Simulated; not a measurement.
# Mo2O8Cl2Fe2, PBE: a self-consistent calculation at fixed positions

Program: an electronic-structure code (development build), plane waves with its own PAW datasets. The cell is strained, with displaced atoms. It was generated, and needn't be a real material.

## Input

Lengths are in Å, energies in eV and positions fractional. Keys for the starting density, mixing and convergence are left out.

```yaml
crystal:
  lattice:
    - [6.628881, 0.046872, 0.03072]
    - [0.046872, 6.688415, -0.064859]
    - [0.023385, -0.049372, 5.021554]
  atoms:
    - { symbol: Mo, position: [0.736773, 0.259414, 0.002986] }
    - { symbol: Mo, position: [0.244321, 0.743183, 0.984799] }
    - { symbol: O, position: [0.252888, 0.958357, 0.171425] }
    - { symbol: O, position: [0.52565, 0.251683, 0.210116] }
    - { symbol: O, position: [0.242892, 0.522067, 0.215633] }
    - { symbol: O, position: [0.975748, 0.230206, 0.205596] }
    - { symbol: O, position: [0.733072, 0.033089, 0.7904] }
    - { symbol: O, position: [0.029255, 0.765633, 0.794195] }
    - { symbol: O, position: [0.754197, 0.448505, 0.777703] }
    - { symbol: O, position: [0.466529, 0.767694, 0.788073] }
    - { symbol: Cl, position: [0.240299, 0.247774, 0.709892] }
    - { symbol: Cl, position: [0.759812, 0.726389, 0.290068] }
    - { symbol: Fe, position: [0.262288, 0.245959, 0.295515] }
    - { symbol: Fe, position: [0.759461, 0.75187, 0.719788] }
kpoints:
  mp_grid: { grid: [3, 3, 4], shift: [0.0, 0.0, 0.0] }
magnetization:
  spin_polarized: false
scf:
  occupations: { method: fermi_dirac }
  lower_state_search: "off"
hamiltonian:
  pseudopotentials: { kind: paw }
  xc: pbe
basis:
  ecutwfc: 420
```

## Result

- Free energy: -25570.0377 eV per cell, -1826.4313 eV per atom (its zero depends on the PAW datasets)
- Energy extrapolated to zero smearing: -25569.8089 eV per cell
- Valence electrons: 122
- k-points at the start of the run: 19
- Spin: not polarised

Electrons near each atom are the smooth valence density's integral over a sphere (radii in Å: Mo 1.40, O 0.95, Cl 1.28, Fe 1.40). The spheres may overlap, only waves up to 11 Å⁻¹ are summed, and the values aren't ionic charges.

| Atom | Electrons |
|---|---|
| Mo 1 | 14.13 |
| Mo 2 | 14.36 |
| O 3 | 5.78 |
| O 4 | 5.82 |
| O 5 | 5.64 |
| O 6 | 5.61 |
| O 7 | 5.67 |
| O 8 | 5.81 |
| O 9 | 5.76 |
| O 10 | 5.71 |
| Cl 11 | 6.26 |
| Cl 12 | 6.23 |
| Fe 13 | 16.50 |
| Fe 14 | 16.24 |

Long-wave Fourier components of the smooth valence density, as its integral over the cell times exp(-iG·r), in electrons:

| h k l | d, Å | Re | Im |
|---|---|---|---|
| 0 1 0 | 6.687 | 0.41 | -0.78 |
| 1 0 0 | 6.628 | -0.31 | -0.48 |
| 0 0 1 | 5.021 | 23.6 | 1.64 |
| 1 1 0 | 4.741 | -8.43 | 2.14 |
| 1 -1 0 | 4.674 | 7.61 | -4.16 |
| 0 1 -1 | 4.053 | 33.2 | -0.40 |
| 1 0 1 | 4.021 | -30.7 | 0.92 |
| 1 0 -1 | 3.984 | 30.2 | -1.41 |
| 0 1 1 | 3.978 | -30.6 | 3.10 |
| 1 1 -1 | 3.459 | 26.3 | -0.55 |
| 1 -1 1 | 3.457 | -27.7 | -3.75 |
| 1 1 1 | 3.435 | 27.2 | 0.40 |
| 1 -1 -1 | 3.387 | -25.6 | 0.91 |
| 0 2 0 | 3.344 | -49.7 | 1.60 |

This state isn't known to be the ground state.
